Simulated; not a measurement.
# MgBr2, PBE: a self-consistent calculation at fixed positions

Program: an electronic-structure code (development build), plane waves with its own PAW datasets. The cell is disordered. It was generated, and needn't be a real material.

## Input

Lengths are in Å, energies in eV and positions fractional. Keys for the starting density, mixing and convergence are left out.

```yaml
crystal:
  lattice:
    - [4.077867, 0.075805, -0.162488]
    - [0.211914, 4.364289, 0.16976]
    - [0.198127, 0.182053, 4.553327]
  atoms:
    - { symbol: Mg, position: [0.246133, 0.558992, 0.284735] }
    - { symbol: Br, position: [0.738832, 0.639102, 0.774612] }
    - { symbol: Br, position: [0.74868, 0.067125, 0.231445] }
kpoints:
  mp_grid: { grid: [5, 4, 4], shift: [0.0, 0.0, 0.5] }
magnetization:
  spin_polarized: false
scf:
  occupations: { method: fermi_dirac }
  lower_state_search: "off"
hamiltonian:
  pseudopotentials: { kind: paw }
  xc: pbe
basis:
  ecutwfc: 420
```

## Result

- Free energy: -7491.9566 eV per cell, -2497.3189 eV per atom (its zero depends on the PAW datasets)
- Energy extrapolated to zero smearing: -7491.9422 eV per cell
- Valence electrons: 24
- k-points at the start of the run: 40
- Spin: not polarised

Electrons near each atom are the smooth valence density's integral over a sphere (radii in Å: Mg 1.40, Br 1.40). The spheres may overlap, only waves up to 11 Å⁻¹ are summed, and the values aren't ionic charges.

| Atom | Electrons |
|---|---|
| Mg 1 | 8.53 |
| Br 2 | 6.11 |
| Br 3 | 6.12 |

Long-wave Fourier components of the smooth valence density, as its integral over the cell times exp(-iG·r), in electrons:

| h k l | d, Å | Re | Im |
|---|---|---|---|
| 0 0 1 | 4.546 | -0.47 | -7.84 |
| 0 1 0 | 4.349 | -6.18 | 4.50 |
| 1 0 0 | 4.073 | -0.16 | 1.07 |
| 0 1 1 | 3.277 | 0.15 | 1.11 |
| 1 1 0 | 3.075 | 1.49 | 7.27 |
| 1 0 -1 | 3.035 | 6.76 | 2.63 |
| 1 0 1 | 3.032 | -6.90 | 1.93 |
| 0 1 -1 | 3.023 | 2.34 | -2.26 |
| 1 -1 0 | 2.881 | -1.63 | 7.17 |
| 1 1 1 | 2.616 | 8.82 | -5.88 |
| 1 -1 -1 | 2.495 | -7.87 | -5.92 |
| 1 1 -1 | 2.483 | -9.47 | 2.86 |
| 1 -1 1 | 2.376 | 8.72 | 3.07 |
| 0 0 2 | 2.273 | -8.31 | 2.74 |

This state isn't known to be the ground state.
